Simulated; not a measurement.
# F6PdO2, a composed functional: a self-consistent calculation at fixed positions

Program: an electronic-structure code (development build), plane waves with its own PAW datasets. The cell is a known structure type with other elements put in, at an estimated volume. It was generated, and needn't be a real material.

## Input

Lengths are in Å, energies in eV and positions fractional. Keys for the starting density, mixing and convergence are left out.

```yaml
crystal:
  lattice:
    - [4.901893, 0.0, 0.0]
    - [-1.035418, 4.831849, 0.0]
    - [-0.05496, -1.010457, 4.870414]
  atoms:
    - { symbol: F, position: [0.306, 0.951, 0.202] }
    - { symbol: F, position: [0.694, 0.049, 0.798] }
    - { symbol: Pd, position: [0.0, 0.0, 0.0] }
    - { symbol: F, position: [0.227, 0.318, 0.909] }
    - { symbol: F, position: [0.773, 0.682, 0.091] }
    - { symbol: O, position: [0.459, 0.569, 0.448] }
    - { symbol: O, position: [0.541, 0.431, 0.552] }
    - { symbol: F, position: [0.083, 0.764, 0.679] }
    - { symbol: F, position: [0.917, 0.236, 0.321] }
kpoints:
  mp_grid: { grid: [4, 4, 4], shift: [0.0, 0.0, 0.0] }
magnetization:
  spin_polarized: false
scf:
  occupations: { method: tetrahedron }
  lower_state_search: "off"
hamiltonian:
  pseudopotentials: { kind: paw }
  xc: { exchange: r2scan, correlation: pbesol }
basis:
  ecutwfc: 500
```

## Result

- Free energy: -12985.0980 eV per cell, -1442.7887 eV per atom (its zero depends on the PAW datasets)
- Valence electrons: 72
- k-points at the start of the run: 36
- Spin: not polarised

Electrons near each atom are the smooth valence density's integral over a sphere (radii in Å: F 0.96, Pd 1.40, O 0.95). The spheres may overlap, only waves up to 11 Å⁻¹ are summed, and the values aren't ionic charges.

| Atom | Electrons |
|---|---|
| F 1 | 6.68 |
| F 2 | 6.68 |
| Pd 3 | 18.39 |
| F 4 | 6.69 |
| F 5 | 6.69 |
| O 6 | 6.23 |
| O 7 | 6.23 |
| F 8 | 6.67 |
| F 9 | 6.67 |

Long-wave Fourier components of the smooth valence density, as its integral over the cell times exp(-iG·r), in electrons:

| h k l | d, Å | Re | Im |
|---|---|---|---|
| 0 0 1 | 4.870 | 14.1 | 0.00 |
| 1 0 0 | 4.786 | 13.3 | 0.00 |
| 0 1 0 | 4.731 | 13.4 | 0.00 |
| 0 1 -1 | 3.801 | 19.7 | 0.00 |
| 1 -1 0 | 3.800 | 17.7 | 0.00 |
| 1 0 -1 | 3.510 | 16.1 | 0.00 |
| 1 0 1 | 3.324 | 16.0 | 0.00 |
| 1 -1 1 | 3.187 | 12.7 | 0.00 |
| 0 1 1 | 3.094 | 17.2 | 0.00 |
| 1 1 0 | 3.051 | 14.7 | 0.00 |
| 1 -1 -1 | 2.836 | 13.3 | 0.00 |
| 1 1 -1 | 2.803 | 11.9 | 0.00 |
| 0 0 2 | 2.435 | 4.98 | 0.00 |
| 1 1 1 | 2.412 | -25.0 | 0.00 |

This state isn't known to be the ground state.
